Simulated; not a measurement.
# Sc, r2SCAN: a self-consistent calculation at fixed positions

Program: an electronic-structure code (development build), plane waves with its own PAW datasets. The system is an isolated atom, molecule or cluster in a periodic box.

## Input

Lengths are in Å, energies in eV and positions fractional. Keys for the starting density, mixing and convergence are left out.

```yaml
crystal:
  lattice:
    - [8.472984, 0.0, 0.0]
    - [0.0, 8.472984, 0.0]
    - [0.0, 0.0, 8.472984]
  atoms:
    - { symbol: Sc, position: [0.5, 0.5, 0.5], spin: 1.0 }
kpoints:
  mp_grid: { grid: [1, 1, 1], shift: [0.0, 0.0, 0.0] }
magnetization:
  spin_polarized: true
scf:
  occupations: { method: gaussian, width: 0.0248 }
hamiltonian:
  pseudopotentials: { kind: paw }
  xc: r2scan
basis:
  ecutwfc: 500
```

## Result

- Free energy: -2136.7049 eV per cell, -2136.7049 eV per atom (its zero depends on the PAW datasets)
- Energy extrapolated to zero smearing: -2136.7049 eV per cell
- Valence electrons: 11
- k-points at the start of the run: 1 (the crystal's symmetry wasn't imposed)
- Spin: collinear
- Total spin moment of the cell: about 1.0 μB

Electrons near each atom are the smooth valence density's integral over a sphere (radii in Å: Sc 1.40). The spheres may overlap, only waves up to 11 Å⁻¹ are summed, and the values aren't ionic charges. The spin moments are the program's own, from other spheres that don't overlap.

| Atom | Electrons | Spin moment, μB |
|---|---|---|
| Sc 1 | 9.26 | 1.00 |

Long-wave Fourier components of the smooth valence density, as its integral over the cell times exp(-iG·r), in electrons:

| h k l | d, Å | Re | Im |
|---|---|---|---|
| 0 0 1 | 8.473 | -9.90 | 0.00 |
| 0 1 0 | 8.473 | -9.89 | 0.00 |
| 1 0 0 | 8.473 | -9.89 | 0.00 |
| 0 1 1 | 5.991 | 9.06 | 0.00 |
| 0 1 -1 | 5.991 | 9.06 | 0.00 |
| 1 0 1 | 5.991 | 9.06 | 0.00 |
| 1 0 -1 | 5.991 | 9.06 | 0.00 |
| 1 1 0 | 5.991 | 9.04 | 0.00 |
| 1 -1 0 | 5.991 | 9.04 | 0.00 |
| 1 1 1 | 4.892 | -8.38 | 0.00 |
| 1 1 -1 | 4.892 | -8.38 | 0.00 |
| 1 -1 1 | 4.892 | -8.38 | 0.00 |
| 1 -1 -1 | 4.892 | -8.38 | 0.00 |
| 0 0 2 | 4.237 | 7.96 | 0.00 |

This state isn't known to be the ground state.
